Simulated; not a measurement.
# P2Pd2Y, PBE with spin-orbit coupling: a self-consistent calculation at fixed positions

Program: an electronic-structure code (development build), plane waves with its own PAW datasets. The cell is a known structure type with other elements put in, at an estimated volume. It was generated, and needn't be a real material.

## Input

Lengths are in Å, energies in eV and positions fractional. Keys for the starting density, mixing and convergence are left out.

```yaml
crystal:
  lattice:
    - [0.0, 3.997406, 0.0]
    - [3.997406, 0.0, 0.0]
    - [1.998703, 1.998703, -4.83335]
  atoms:
    - { symbol: P, position: [0.375, 0.375, 0.25] }
    - { symbol: P, position: [0.625, 0.625, 0.75] }
    - { symbol: Pd, position: [0.75, 0.25, 0.5], spin: 1, spin_axis: [0.35696, 0.35696, -0.86322] }
    - { symbol: Pd, position: [0.25, 0.75, 0.5], spin: 1, spin_axis: [0.35696, 0.35696, -0.86322] }
    - { symbol: "Y", position: [0.0, 0.0, 0.0] }
kpoints:
  mp_grid: { grid: [5, 5, 4], shift: [0.0, 0.0, 0.0] }
magnetization:
  noncollinear: true
  spin_orbit: true
scf:
  occupations: { method: fermi_dirac, width: 0.0329 }
hamiltonian:
  pseudopotentials: { kind: paw_fr }
  xc: pbe
basis:
  ecutwfc: 420
```

## Result

- Free energy: -19314.6525 eV per cell, -3862.9305 eV per atom (its zero depends on the PAW datasets)
- Energy extrapolated to zero smearing: -19314.6493 eV per cell
- Valence electrons: 57
- k-points at the start of the run: 33
- Spin: spinor wavefunctions, with every site's spin moment under 0.01 μB

Electrons near each atom are the smooth valence density's integral over a sphere (radii in Å: P 1.39, Pd 1.40, Y 1.40). The spheres may overlap, only waves up to 11 Å⁻¹ are summed, and the values aren't ionic charges.

| Atom | Electrons |
|---|---|
| P 1 | 5.17 |
| P 2 | 5.17 |
| Pd 3 | 17.89 |
| Pd 4 | 17.89 |
| Y 5 | 8.92 |

Long-wave Fourier components of the smooth valence density, as its integral over the cell times exp(-iG·r), in electrons:

| h k l | d, Å | Re | Im |
|---|---|---|---|
| 0 0 1 | 4.833 | -22.2 | 0.00 |
| 0 1 0 | 3.694 | 2.88 | 0.00 |
| 0 1 1 | 3.694 | 2.88 | 0.00 |
| 1 0 0 | 3.694 | 2.88 | 0.00 |
| 1 0 1 | 3.694 | 2.88 | 0.00 |
| 1 1 1 | 2.827 | -14.3 | 0.00 |
| 1 -1 0 | 2.827 | -14.3 | 0.00 |
| 0 1 2 | 2.509 | 5.66 | 0.00 |
| 0 1 -1 | 2.509 | 5.65 | 0.00 |
| 1 0 2 | 2.509 | 5.66 | 0.00 |
| 1 0 -1 | 2.509 | 5.65 | 0.00 |
| 1 1 0 | 2.440 | 23.2 | 0.00 |
| 1 1 2 | 2.440 | 23.2 | 0.00 |
| 1 -1 1 | 2.440 | 23.2 | 0.00 |

This state isn't known to be the ground state.
